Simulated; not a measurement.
# Cd2Pd6O8, PBE: a self-consistent calculation at fixed positions

Program: an electronic-structure code (development build), plane waves with its own PAW datasets. The cell matches entry 1008076 of the Crystallography Open Database, at 1.037 times its volume per atom.

## Input

Lengths are in Å, energies in eV and positions fractional. Keys for the starting density, mixing and convergence are left out.

```yaml
crystal:
  lattice:
    - [5.811851, 0.0, 0.0]
    - [0.0, 5.811851, 0.0]
    - [0.0, 0.0, 5.811851]
  atoms:
    - { symbol: Cd, position: [0.0, 0.0, 0.0] }
    - { symbol: Cd, position: [0.5, 0.5, 0.5] }
    - { symbol: Pd, position: [0.25, 0.0, 0.5] }
    - { symbol: Pd, position: [0.5, 0.75, 0.0] }
    - { symbol: Pd, position: [0.75, 0.0, 0.5] }
    - { symbol: Pd, position: [0.5, 0.25, 0.0] }
    - { symbol: Pd, position: [0.0, 0.5, 0.75] }
    - { symbol: Pd, position: [0.0, 0.5, 0.25] }
    - { symbol: O, position: [0.25, 0.25, 0.25] }
    - { symbol: O, position: [0.25, 0.75, 0.75] }
    - { symbol: O, position: [0.75, 0.75, 0.25] }
    - { symbol: O, position: [0.75, 0.25, 0.75] }
    - { symbol: O, position: [0.75, 0.75, 0.75] }
    - { symbol: O, position: [0.75, 0.25, 0.25] }
    - { symbol: O, position: [0.25, 0.25, 0.75] }
    - { symbol: O, position: [0.25, 0.75, 0.25] }
kpoints:
  mp_grid: { grid: [3, 3, 3], shift: [0.5, 0.5, 0.5] }
magnetization:
  spin_polarized: false
scf:
  occupations: { method: fermi_dirac }
  lower_state_search: "off"
hamiltonian:
  pseudopotentials: { kind: paw }
  xc: pbe
basis:
  ecutwfc: 420
```

## Result

- Free energy: -62875.0367 eV per cell, -3929.6898 eV per atom (its zero depends on the PAW datasets)
- Energy extrapolated to zero smearing: -62874.9749 eV per cell
- Valence electrons: 196
- k-points at the start of the run: 4
- Spin: not polarised

Electrons near each atom are the smooth valence density's integral over a sphere (radii in Å: Cd 1.40, Pd 1.40, O 0.95). The spheres may overlap, only waves up to 11 Å⁻¹ are summed, and the values aren't ionic charges.

| Atom | Electrons |
|---|---|
| Cd 1 | 18.49 |
| Cd 2 | 18.49 |
| Pd 3 | 17.49 |
| Pd 4 | 17.49 |
| Pd 5 | 17.49 |
| Pd 6 | 17.49 |
| Pd 7 | 17.49 |
| Pd 8 | 17.49 |
| O 9 | 5.62 |
| O 10 | 5.62 |
| O 11 | 5.62 |
| O 12 | 5.62 |
| O 13 | 5.62 |
| O 14 | 5.62 |
| O 15 | 5.62 |
| O 16 | 5.62 |

Long-wave Fourier components of the smooth valence density, as its integral over the cell times exp(-iG·r), in electrons:

| h k l | d, Å | Re | Im |
|---|---|---|---|
| 0 1 1 | 4.110 | 3.60 | 0.00 |
| 0 1 -1 | 4.110 | 3.60 | 0.00 |
| 1 0 1 | 4.110 | 3.60 | 0.00 |
| 1 0 -1 | 4.110 | 3.60 | 0.00 |
| 1 1 0 | 4.110 | 3.60 | 0.00 |
| 1 -1 0 | 4.110 | 3.60 | 0.00 |
| 0 0 2 | 2.906 | 14.8 | 0.00 |
| 0 2 0 | 2.906 | 14.8 | 0.00 |
| 2 0 0 | 2.906 | 14.8 | 0.00 |
| 0 1 2 | 2.599 | 40.8 | 0.00 |
| 0 1 -2 | 2.599 | 40.8 | 0.00 |
| 0 2 1 | 2.599 | -40.8 | 0.00 |
| 0 2 -1 | 2.599 | -40.8 | 0.00 |
| 1 0 2 | 2.599 | -40.8 | 0.00 |

This state isn't known to be the ground state.
